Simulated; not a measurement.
# ErClOH, r2SCAN: a self-consistent calculation at fixed positions

Program: an electronic-structure code (development build), plane waves with its own PAW datasets. The system is an isolated atom, molecule or cluster in a periodic box.

## Input

Lengths are in Å, energies in eV and positions fractional. Keys for the starting density, mixing and convergence are left out.

```yaml
crystal:
  lattice:
    - [12.82055, 0.0, 0.0]
    - [0.0, 13.502419, 0.0]
    - [0.0, 0.0, 12.784946]
  atoms:
    - { symbol: Er, position: [0.573604092, 0.602387971, 0.463572851], spin: 3 }
    - { symbol: Cl, position: [0.403096789, 0.6172595, 0.595780654] }
    - { symbol: O, position: [0.596903211, 0.42135871, 0.404219346] }
    - { symbol: H, position: [0.544326393, 0.3827405, 0.431711285] }
kpoints:
  mp_grid: { grid: [1, 1, 1], shift: [0.0, 0.0, 0.0] }
magnetization:
  spin_polarized: true
scf:
  occupations: { method: fermi_dirac }
hamiltonian:
  pseudopotentials: { kind: paw }
  xc: r2scan
basis:
  ecutwfc: 500
```

## Result

- Free energy: -13768.0629 eV per cell, -3442.0157 eV per atom (its zero depends on the PAW datasets)
- Energy extrapolated to zero smearing: -13767.9924 eV per cell
- Valence electrons: 36
- k-points at the start of the run: 1
- Spin: collinear
- Total spin moment of the cell: about 2.9 μB

Electrons near each atom are the smooth valence density's integral over a sphere (radii in Å: Er 1.40, Cl 1.28, O 0.95, H 0.66). The spheres may overlap, only waves up to 11 Å⁻¹ are summed, and the values aren't ionic charges. The spin moments are the program's own, from other spheres that don't overlap.

| Atom | Electrons | Spin moment, μB |
|---|---|---|
| Er 1 | 19.67 | 2.51 |
| Cl 2 | 6.16 | -0.01 |
| O 3 | 5.78 | -0.01 |
| H 4 | 1.19 | 0.00 |

Long-wave Fourier components of the smooth valence density, as its integral over the cell times exp(-iG·r), in electrons:

| h k l | d, Å | Re | Im |
|---|---|---|---|
| 0 1 0 | 13.502 | -28.1 | 13.5 |
| 1 0 0 | 12.821 | -30.4 | 9.01 |
| 0 0 1 | 12.785 | -32.0 | -4.62 |
| 1 1 0 | 9.297 | 22.9 | -19.2 |
| 1 -1 0 | 9.297 | 24.5 | 4.00 |
| 0 1 1 | 9.284 | 23.1 | -8.41 |
| 0 1 -1 | 9.284 | 26.8 | -16.8 |
| 1 0 1 | 9.053 | 33.5 | -4.53 |
| 1 0 -1 | 9.053 | 20.7 | -12.8 |
| 1 1 1 | 7.519 | -23.5 | 16.0 |
| 1 1 -1 | 7.519 | -16.0 | 20.2 |
| 1 -1 1 | 7.519 | -28.9 | -8.89 |
| 1 -1 -1 | 7.519 | -16.4 | 1.65 |
| 0 2 0 | 6.751 | 9.50 | -18.9 |

This state isn't known to be the ground state.
